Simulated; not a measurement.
# Pb2Cs4Cl11, r2SCAN: a self-consistent calculation at fixed positions

Program: an electronic-structure code (development build), plane waves with its own PAW datasets. The cell is a crystal's, with a point defect. It was generated, and needn't be a real material.

## Input

Lengths are in Å, energies in eV and positions fractional. Keys for the starting density, mixing and convergence are left out.

```yaml
crystal:
  lattice:
    - [-5.096898, 0.151174, 5.208569]
    - [5.242305, -0.0909, 5.353976]
    - [-0.242074, 11.203699, 0.060274]
  atoms:
    - { symbol: Pb, position: [0.025021, 0.992326, 0.002328] }
    - { symbol: Pb, position: [0.515147, 0.512604, 0.493505] }
    - { symbol: Cs, position: [0.989835, 0.496256, 0.257957] }
    - { symbol: Cs, position: [0.500109, 0.997443, 0.754368] }
    - { symbol: Cs, position: [0.995509, 0.50655, 0.740405] }
    - { symbol: Cs, position: [0.504532, 0.985273, 0.246427] }
    - { symbol: Cl, position: [0.252759, 0.730953, 0.49632] }
    - { symbol: Cl, position: [0.772054, 0.218909, 0.987343] }
    - { symbol: Cl, position: [5.0e-05, 0.032686, 0.241626] }
    - { symbol: Cl, position: [0.477485, 0.509591, 0.740877] }
    - { symbol: Cl, position: [0.232035, 0.766847, 0.004253] }
    - { symbol: Cl, position: [0.008204, 0.000979, 0.750251] }
    - { symbol: Cl, position: [0.48442, 0.512036, 0.248244] }
    - { symbol: Cl, position: [0.241007, 0.215433, 0.008117] }
    - { symbol: Cl, position: [0.732622, 0.74725, 0.496388] }
    - { symbol: Cl, position: [0.245006, 0.266272, 0.497905] }
    - { symbol: Cl, position: [0.765417, 0.764233, 0.004177] }
kpoints:
  mp_grid: { grid: [3, 3, 2], shift: [0.0, 0.0, 0.0] }
magnetization:
  spin_polarized: false
scf:
  occupations: { method: fermi_dirac }
  lower_state_search: "off"
hamiltonian:
  pseudopotentials: { kind: paw }
  xc: r2scan
total_charge: -2
basis:
  ecutwfc: 500
```

## Result

- Free energy: -58523.9239 eV per cell, -3442.5838 eV per atom (its zero depends on the PAW datasets)
- Energy extrapolated to zero smearing: -58523.8667 eV per cell
- Valence electrons: 143
- k-points at the start of the run: 10
- Spin: not polarised

Electrons near each atom are the smooth valence density's integral over a sphere (radii in Å: Pb 1.40, Cs 1.40, Cl 1.28). The spheres may overlap, only waves up to 11 Å⁻¹ are summed, and the values aren't ionic charges.

| Atom | Electrons |
|---|---|
| Pb 1 | 12.31 |
| Pb 2 | 12.09 |
| Cs 3 | 6.69 |
| Cs 4 | 6.69 |
| Cs 5 | 6.69 |
| Cs 6 | 6.69 |
| Cl 7 | 6.27 |
| Cl 8 | 6.27 |
| Cl 9 | 6.25 |
| Cl 10 | 6.24 |
| Cl 11 | 6.38 |
| Cl 12 | 6.22 |
| Cl 13 | 6.24 |
| Cl 14 | 6.34 |
| Cl 15 | 6.33 |
| Cl 16 | 6.25 |
| Cl 17 | 6.25 |

Long-wave Fourier components of the smooth valence density, as its integral over the cell times exp(-iG·r), in electrons:

| h k l | d, Å | Re | Im |
|---|---|---|---|
| 0 0 1 | 11.194 | 6.24 | -1.28 |
| 0 1 0 | 7.490 | 2.14 | 8.51 |
| 1 0 0 | 7.282 | 1.86 | -8.17 |
| 0 1 -1 | 6.296 | 30.4 | -6.80 |
| 1 0 1 | 6.219 | 25.7 | 3.89 |
| 0 1 1 | 6.156 | 29.5 | -5.69 |
| 1 0 -1 | 5.995 | 25.1 | 3.01 |
| 0 0 2 | 5.597 | 15.0 | -0.46 |
| 1 1 0 | 5.279 | 15.2 | -4.77 |
| 1 -1 0 | 5.164 | 26.8 | 2.49 |
| 1 1 1 | 4.797 | 4.09 | 0.52 |
| 1 -1 1 | 4.772 | -3.35 | -5.35 |
| 1 1 -1 | 4.753 | 8.29 | -0.05 |
| 1 -1 -1 | 4.611 | -6.68 | -2.78 |

This state isn't known to be the ground state.
